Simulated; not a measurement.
# Hg4Br4Li4Cu4, a composed functional +U: a self-consistent calculation at fixed positions

Program: an electronic-structure code (development build), plane waves with its own PAW datasets. The cell is a known structure type with other elements put in, then strained and with its atoms displaced. It was generated, and needn't be a real material.

## Input

Lengths are in Å, energies in eV and positions fractional. Keys for the starting density, mixing and convergence are left out.

```yaml
crystal:
  lattice:
    - [9.420712, 0.148444, -0.072338]
    - [0.136206, 8.894498, 0.216117]
    - [-0.029907, 0.097377, 3.904953]
  atoms:
    - { symbol: Hg, position: [0.244073, 0.21901, 0.515806] }
    - { symbol: Hg, position: [0.759011, 0.787578, 0.492221] }
    - { symbol: Br, position: [0.237364, 0.973635, 0.99521] }
    - { symbol: Br, position: [0.749517, 0.029634, 0.999172] }
    - { symbol: Hg, position: [0.500794, 0.493105, 0.515166] }
    - { symbol: Hg, position: [0.992573, 0.496964, 0.496905] }
    - { symbol: Li, position: [0.494067, 0.242793, 0.457981] }
    - { symbol: Li, position: [0.515853, 0.752817, 0.481551] }
    - { symbol: Li, position: [0.987171, 0.758741, 0.518116] }
    - { symbol: Li, position: [0.006174, 0.246555, 0.47564] }
    - { symbol: Br, position: [0.257197, 0.5357, 0.996768] }
    - { symbol: Br, position: [0.746033, 0.471799, 0.036751] }
    - { symbol: Cu, position: [0.572328, 0.209158, 0.996369] }
    - { symbol: Cu, position: [0.427376, 0.793677, 0.014311] }
    - { symbol: Cu, position: [0.083094, 0.783626, 0.994023] }
    - { symbol: Cu, position: [0.918349, 0.223488, 0.96646] }
kpoints:
  mp_grid: { grid: [2, 2, 5], shift: [0.0, 0.0, 0.5] }
magnetization:
  spin_polarized: false
scf:
  occupations: { method: fermi_dirac, width: 0.0494 }
  lower_state_search: "off"
hamiltonian:
  pseudopotentials: { kind: paw }
  xc: { exchange: r2scan, correlation: pbesol }
  hubbard:
    projectors: all-electron-ortho-atomic
    sites: [{ species: Cu, l: d, u_eff: 2.41 }]
basis:
  ecutwfc: 500
```

## Result

- Free energy: -93922.1129 eV per cell, -5870.1321 eV per atom (its zero depends on the PAW datasets)
- Energy extrapolated to zero smearing: -93922.0954 eV per cell
- Valence electrons: 196
- k-points at the start of the run: 12
- Spin: not polarised

Electrons near each atom are the smooth valence density's integral over a sphere (radii in Å: Hg 1.40, Br 1.40, Li 1.40, Cu 1.40). The spheres may overlap, only waves up to 11 Å⁻¹ are summed, and the values aren't ionic charges.

| Atom | Electrons |
|---|---|
| Hg 1 | 18.65 |
| Hg 2 | 18.69 |
| Br 3 | 6.24 |
| Br 4 | 6.24 |
| Hg 5 | 18.66 |
| Hg 6 | 18.64 |
| Li 7 | 3.64 |
| Li 8 | 3.53 |
| Li 9 | 3.66 |
| Li 10 | 3.67 |
| Br 11 | 6.10 |
| Br 12 | 6.11 |
| Cu 13 | 18.48 |
| Cu 14 | 18.39 |
| Cu 15 | 18.47 |
| Cu 16 | 18.41 |

Eigenvalues of the Hubbard occupation matrices (for one spin):

- Cu 13 3d: 0.97 0.99 0.99 1.00 1.00
- Cu 14 3d: 0.98 0.99 0.99 0.99 1.00
- Cu 15 3d: 0.97 0.99 0.99 1.00 1.00
- Cu 16 3d: 0.98 0.99 0.99 1.00 1.00

Long-wave Fourier components of the smooth valence density, as its integral over the cell times exp(-iG·r), in electrons:

| h k l | d, Å | Re | Im |
|---|---|---|---|
| 1 0 0 | 9.416 | 0.72 | 1.08 |
| 0 1 0 | 8.883 | -12.9 | -1.42 |
| 1 1 0 | 6.566 | -0.34 | -0.13 |
| 1 -1 0 | 6.362 | -2.42 | -1.49 |
| 2 0 0 | 4.708 | 27.6 | 1.16 |
| 0 2 0 | 4.441 | -48.3 | 4.53 |
| 2 1 0 | 4.216 | -28.9 | -3.78 |
| 2 -1 0 | 4.107 | -28.3 | -0.98 |
| 1 2 0 | 4.067 | -2.36 | 1.50 |
| 1 -2 0 | 3.969 | -2.27 | 0.40 |
| 0 0 1 | 3.901 | 12.6 | 3.22 |
| 0 1 1 | 3.639 | 42.1 | 1.41 |
| 1 0 -1 | 3.625 | -3.62 | -4.80 |
| 1 0 1 | 3.583 | -1.62 | 2.10 |

This state isn't known to be the ground state.
